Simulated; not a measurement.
# Ag2Ga2Se4S, a composed functional: a self-consistent calculation at fixed positions

Program: an electronic-structure code (development build), plane waves with its own PAW datasets. The cell is a crystal's, with a point defect. It was generated, and needn't be a real material.

## Input

Lengths are in Å, energies in eV and positions fractional. Keys for the starting density, mixing and convergence are left out.

```yaml
crystal:
  lattice:
    - [-0.001879, 6.211344, -0.011663]
    - [6.206934, -0.001879, 0.00225]
    - [3.100478, 3.115355, -5.650301]
  atoms:
    - { symbol: Ag, position: [0.990979, 0.992834, 0.002819] }
    - { symbol: Ag, position: [0.783152, 0.250853, 0.483514] }
    - { symbol: Ga, position: [0.493554, 0.515873, 0.007576] }
    - { symbol: Ga, position: [0.229786, 0.725494, 0.490087] }
    - { symbol: Se, position: [0.36474, 0.389439, 0.73826] }
    - { symbol: Se, position: [0.587489, 0.121299, 0.26557] }
    - { symbol: Se, position: [0.846608, 0.868269, 0.76721] }
    - { symbol: Se, position: [0.131611, 0.635764, 0.240138] }
    - { symbol: S, position: [0.783147, 0.772061, 0.484428] }
kpoints:
  mp_grid: { grid: [4, 4, 3], shift: [0.5, 0.0, 0.0] }
magnetization:
  spin_polarized: false
scf:
  occupations: { method: fermi_dirac, width: 0.0982 }
  lower_state_search: "off"
hamiltonian:
  pseudopotentials: { kind: paw }
  xc:
    exchange: { pbe: { weight: 1.0, kappa: 0.934, mu: 0.2388 } }
    correlation: pbesol
basis:
  ecutwfc: 420
```

## Result

- Free energy: -45690.3937 eV per cell, -5076.7104 eV per atom (its zero depends on the PAW datasets)
- Energy extrapolated to zero smearing: -45690.3312 eV per cell
- Valence electrons: 134
- k-points at the start of the run: 24
- Spin: not polarised

Electrons near each atom are the smooth valence density's integral over a sphere (radii in Å: Ag 1.40, Ga 1.40, Se 1.40, S 1.32). The spheres may overlap, only waves up to 11 Å⁻¹ are summed, and the values aren't ionic charges.

| Atom | Electrons |
|---|---|
| Ag 1 | 18.09 |
| Ag 2 | 18.07 |
| Ga 3 | 11.97 |
| Ga 4 | 11.93 |
| Se 5 | 14.97 |
| Se 6 | 14.97 |
| Se 7 | 15.09 |
| Se 8 | 15.19 |
| S 9 | 5.28 |

Long-wave Fourier components of the smooth valence density, as its integral over the cell times exp(-iG·r), in electrons:

| h k l | d, Å | Re | Im |
|---|---|---|---|
| 0 0 1 | 5.646 | -4.62 | -3.74 |
| 1 0 1 | 5.451 | 0.27 | -7.48 |
| 0 1 0 | 5.441 | 3.76 | 3.16 |
| 0 1 1 | 5.438 | 5.80 | 4.04 |
| 1 0 0 | 5.434 | 7.28 | 7.96 |
| 1 -1 0 | 4.392 | 4.30 | 5.50 |
| 1 1 1 | 4.389 | 4.50 | -3.32 |
| 1 -1 1 | 3.472 | 38.4 | 46.6 |
| 1 1 2 | 3.469 | 45.4 | -43.6 |
| 1 1 0 | 3.462 | 39.2 | 48.2 |
| 1 -1 -1 | 3.461 | 50.0 | -48.6 |
| 1 0 2 | 3.224 | 3.79 | 9.55 |
| 0 1 -1 | 3.219 | 6.07 | 6.98 |
| 0 1 2 | 3.217 | 4.16 | 4.53 |

This state isn't known to be the ground state.
